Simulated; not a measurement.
# VF5Cs2Tl, PBE +U: a self-consistent calculation at fixed positions

Program: an electronic-structure code (development build), plane waves with its own PAW datasets. The cell is a crystal's, with a point defect. It was generated, and needn't be a real material.

## Input

Lengths are in Å, energies in eV and positions fractional. Keys for the starting density, mixing and convergence are left out.

```yaml
crystal:
  lattice:
    - [-0.006956, 4.430126, 4.560953]
    - [4.420094, 0.015706, 4.538291]
    - [4.466636, 4.454006, -0.030837]
  atoms:
    - { symbol: V, position: [0.98548, 0.019962, 0.991011], spin: 2.0 }
    - { symbol: F, position: [0.794151, 0.225398, 0.218784] }
    - { symbol: F, position: [0.204197, 0.791009, 0.791377] }
    - { symbol: F, position: [0.795443, 0.201567, 0.802318] }
    - { symbol: F, position: [0.216214, 0.220259, 0.777402] }
    - { symbol: F, position: [0.806047, 0.769128, 0.23089] }
    - { symbol: Cs, position: [0.244373, 0.245724, 0.229846] }
    - { symbol: Cs, position: [0.737195, 0.774721, 0.733273] }
    - { symbol: Tl, position: [0.492324, 0.513177, 0.494197] }
kpoints:
  mp_grid: { grid: [4, 4, 4], shift: [0.0, 0.5, 0.0] }
magnetization:
  spin_polarized: true
scf:
  occupations: { method: gaussian, width: 0.0145 }
  lower_state_search: "off"
hamiltonian:
  pseudopotentials: { kind: paw }
  xc: pbe
  hubbard:
    projectors: all-electron-ortho-atomic
    sites: [{ species: V, l: d, u_eff: 3.74 }]
total_charge: 1
basis:
  ecutwfc: 420
```

## Result

- Free energy: -29752.6918 eV per cell, -3305.8546 eV per atom (its zero depends on the PAW datasets)
- Energy extrapolated to zero smearing: -29752.6918 eV per cell
- Valence electrons: 78
- k-points at the start of the run: 32
- Spin: collinear
- Total spin moment of the cell: about 2.0 μB

Electrons near each atom are the smooth valence density's integral over a sphere (radii in Å: V 1.40, F 0.96, Cs 1.40, Tl 1.40). The spheres may overlap, only waves up to 11 Å⁻¹ are summed, and the values aren't ionic charges. The spin moments are the program's own, from other spheres that don't overlap.

| Atom | Electrons | Spin moment, μB |
|---|---|---|
| V 1 | 13.30 | 1.32 |
| F 2 | 6.72 | 0.01 |
| F 3 | 6.72 | 0.01 |
| F 4 | 6.81 | 0.02 |
| F 5 | 6.70 | 0.01 |
| F 6 | 6.70 | 0.01 |
| Cs 7 | 6.67 | 0.00 |
| Cs 8 | 6.67 | 0.00 |
| Tl 9 | 11.13 | 0.00 |

Eigenvalues of the Hubbard occupation matrices (spin up; spin down):

- V 1 3d: 0.12 0.20 0.21 0.99 0.99; 0.07 0.08 0.10 0.17 0.18

Long-wave Fourier components of the smooth valence density, as its integral over the cell times exp(-iG·r), in electrons:

| h k l | d, Å | Re | Im |
|---|---|---|---|
| 0 0 1 | 5.213 | 7.56 | 6.36 |
| 1 0 0 | 5.175 | 9.32 | 6.54 |
| 1 1 1 | 5.166 | 7.24 | 6.01 |
| 0 1 0 | 5.141 | 8.16 | -6.89 |
| 1 1 0 | 4.565 | 16.3 | -0.65 |
| 0 1 1 | 4.447 | 16.4 | -0.77 |
| 1 0 1 | 4.434 | 29.2 | 2.70 |
| 1 0 -1 | 3.204 | 7.94 | 0.33 |
| 0 1 -1 | 3.183 | 18.3 | -7.97 |
| 2 1 1 | 3.178 | 19.5 | 6.18 |
| 1 2 1 | 3.166 | 7.09 | 0.48 |
| 1 1 2 | 3.154 | 18.3 | 6.07 |
| 1 -1 0 | 3.126 | 18.4 | 5.07 |
| 1 1 -1 | 2.751 | 0.76 | -5.21 |

This state isn't known to be the ground state.
